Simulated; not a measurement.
# Er3In3Rh3, PBE: a self-consistent calculation at fixed positions

Program: an electronic-structure code (development build), plane waves with its own PAW datasets. The cell is disordered. It was generated, and needn't be a real material.

## Input

Lengths are in Å, energies in eV and positions fractional. Keys for the starting density, mixing and convergence are left out.

```yaml
crystal:
  lattice:
    - [4.476772, 0.343118, -0.336761]
    - [-0.11079, 6.995005, -1.957905]
    - [-0.559505, 0.81379, 6.195805]
  atoms:
    - { symbol: Er, position: [0.906466, 0.154875, 0.166934] }
    - { symbol: Er, position: [0.131335, 0.946432, 0.75767] }
    - { symbol: Er, position: [0.237097, 0.451075, 0.531886] }
    - { symbol: In, position: [0.275576, 0.811029, 0.190033] }
    - { symbol: In, position: [0.32504, 0.331743, 0.959063] }
    - { symbol: In, position: [0.60592, 0.760777, 0.562605] }
    - { symbol: Rh, position: [0.68428, 0.525083, 0.250579] }
    - { symbol: Rh, position: [0.592883, 0.106789, 0.515173] }
    - { symbol: Rh, position: [0.745041, 0.738462, 0.969848] }
kpoints:
  mp_grid: { grid: [4, 3, 3], shift: [0.0, 0.5, 0.0] }
magnetization:
  spin_polarized: false
scf:
  occupations: { method: fermi_dirac }
  lower_state_search: "off"
hamiltonian:
  pseudopotentials: { kind: paw }
  xc: pbe
basis:
  ecutwfc: 420
```

## Result

- Free energy: -72260.0915 eV per cell, -8028.8991 eV per atom (its zero depends on the PAW datasets)
- Energy extrapolated to zero smearing: -72259.2483 eV per cell
- Valence electrons: 156
- k-points at the start of the run: 19
- Spin: not polarised

Electrons near each atom are the smooth valence density's integral over a sphere (radii in Å: Er 1.40, In 1.40, Rh 1.40). The spheres may overlap, only waves up to 11 Å⁻¹ are summed, and the values aren't ionic charges.

| Atom | Electrons |
|---|---|
| Er 1 | 20.16 |
| Er 2 | 20.17 |
| Er 3 | 20.08 |
| In 4 | 11.72 |
| In 5 | 11.60 |
| In 6 | 12.02 |
| Rh 7 | 16.46 |
| Rh 8 | 16.18 |
| Rh 9 | 16.29 |

Long-wave Fourier components of the smooth valence density, as its integral over the cell times exp(-iG·r), in electrons:

| h k l | d, Å | Re | Im |
|---|---|---|---|
| 0 1 0 | 7.181 | 6.26 | 4.50 |
| 0 0 1 | 6.148 | -4.10 | -7.64 |
| 0 1 -1 | 5.002 | 17.5 | -9.04 |
| 1 0 0 | 4.442 | -3.01 | 0.56 |
| 0 1 1 | 4.397 | -3.33 | 20.7 |
| 1 1 0 | 3.880 | 7.11 | -4.16 |
| 1 0 -1 | 3.874 | -5.15 | 8.28 |
| 1 -1 0 | 3.683 | 22.3 | 10.9 |
| 1 1 -1 | 3.616 | 26.3 | -3.32 |
| 0 2 0 | 3.591 | 2.84 | 1.62 |
| 1 0 1 | 3.378 | 39.4 | 10.1 |
| 0 2 -1 | 3.292 | -4.37 | -5.60 |
| 1 -1 -1 | 3.235 | 9.73 | -26.1 |
| 1 -1 1 | 3.089 | 29.8 | -0.93 |

This state isn't known to be the ground state.
